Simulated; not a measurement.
# Sn2TmFe2, PBE: a self-consistent calculation at fixed positions

Program: an electronic-structure code (development build), plane waves with its own PAW datasets. The cell is a known structure type with other elements put in, at an estimated volume. It was generated, and needn't be a real material.

## Input

Lengths are in Å, energies in eV and positions fractional. Keys for the starting density, mixing and convergence are left out.

```yaml
crystal:
  lattice:
    - [0.0, 4.216996, 0.0]
    - [4.216996, 0.0, 0.0]
    - [2.108498, 2.108498, -5.58947]
  atoms:
    - { symbol: Sn, position: [0.375, 0.375, 0.25] }
    - { symbol: Sn, position: [0.625, 0.625, 0.75] }
    - { symbol: Tm, position: [0.0, 0.0, 0.0] }
    - { symbol: Fe, position: [0.75, 0.25, 0.5] }
    - { symbol: Fe, position: [0.25, 0.75, 0.5] }
kpoints:
  mp_grid: { grid: [5, 5, 3], shift: [0.5, 0.5, 0.0] }
magnetization:
  spin_polarized: false
scf:
  occupations: { method: fermi_dirac }
  lower_state_search: "off"
hamiltonian:
  pseudopotentials: { kind: paw }
  xc: pbe
basis:
  ecutwfc: 420
```

## Result

- Free energy: -33920.6548 eV per cell, -6784.1310 eV per atom (its zero depends on the PAW datasets)
- Energy extrapolated to zero smearing: -33920.3519 eV per cell
- Valence electrons: 83
- k-points at the start of the run: 24
- Spin: not polarised

Electrons near each atom are the smooth valence density's integral over a sphere (radii in Å: Sn 1.40, Tm 1.40, Fe 1.40). The spheres may overlap, only waves up to 11 Å⁻¹ are summed, and the values aren't ionic charges.

| Atom | Electrons |
|---|---|
| Sn 1 | 12.60 |
| Sn 2 | 12.60 |
| Tm 3 | 20.83 |
| Fe 4 | 15.69 |
| Fe 5 | 15.69 |

Long-wave Fourier components of the smooth valence density, as its integral over the cell times exp(-iG·r), in electrons:

| h k l | d, Å | Re | Im |
|---|---|---|---|
| 0 0 1 | 5.590 | -8.80 | 0.00 |
| 0 1 0 | 3.946 | 3.91 | 0.00 |
| 0 1 1 | 3.946 | 3.91 | 0.00 |
| 1 0 0 | 3.946 | 3.91 | 0.00 |
| 1 0 1 | 3.946 | 3.91 | 0.00 |
| 1 1 1 | 2.982 | 9.11 | 0.00 |
| 1 -1 0 | 2.982 | 9.12 | 0.00 |
| 0 0 2 | 2.795 | 21.6 | 0.00 |
| 0 1 2 | 2.792 | 25.9 | 0.00 |
| 0 1 -1 | 2.792 | 25.9 | 0.00 |
| 1 0 2 | 2.792 | 25.9 | 0.00 |
| 1 0 -1 | 2.792 | 25.9 | 0.00 |
| 1 1 0 | 2.631 | 35.6 | 0.00 |
| 1 1 2 | 2.631 | 35.6 | 0.00 |

This state isn't known to be the ground state.
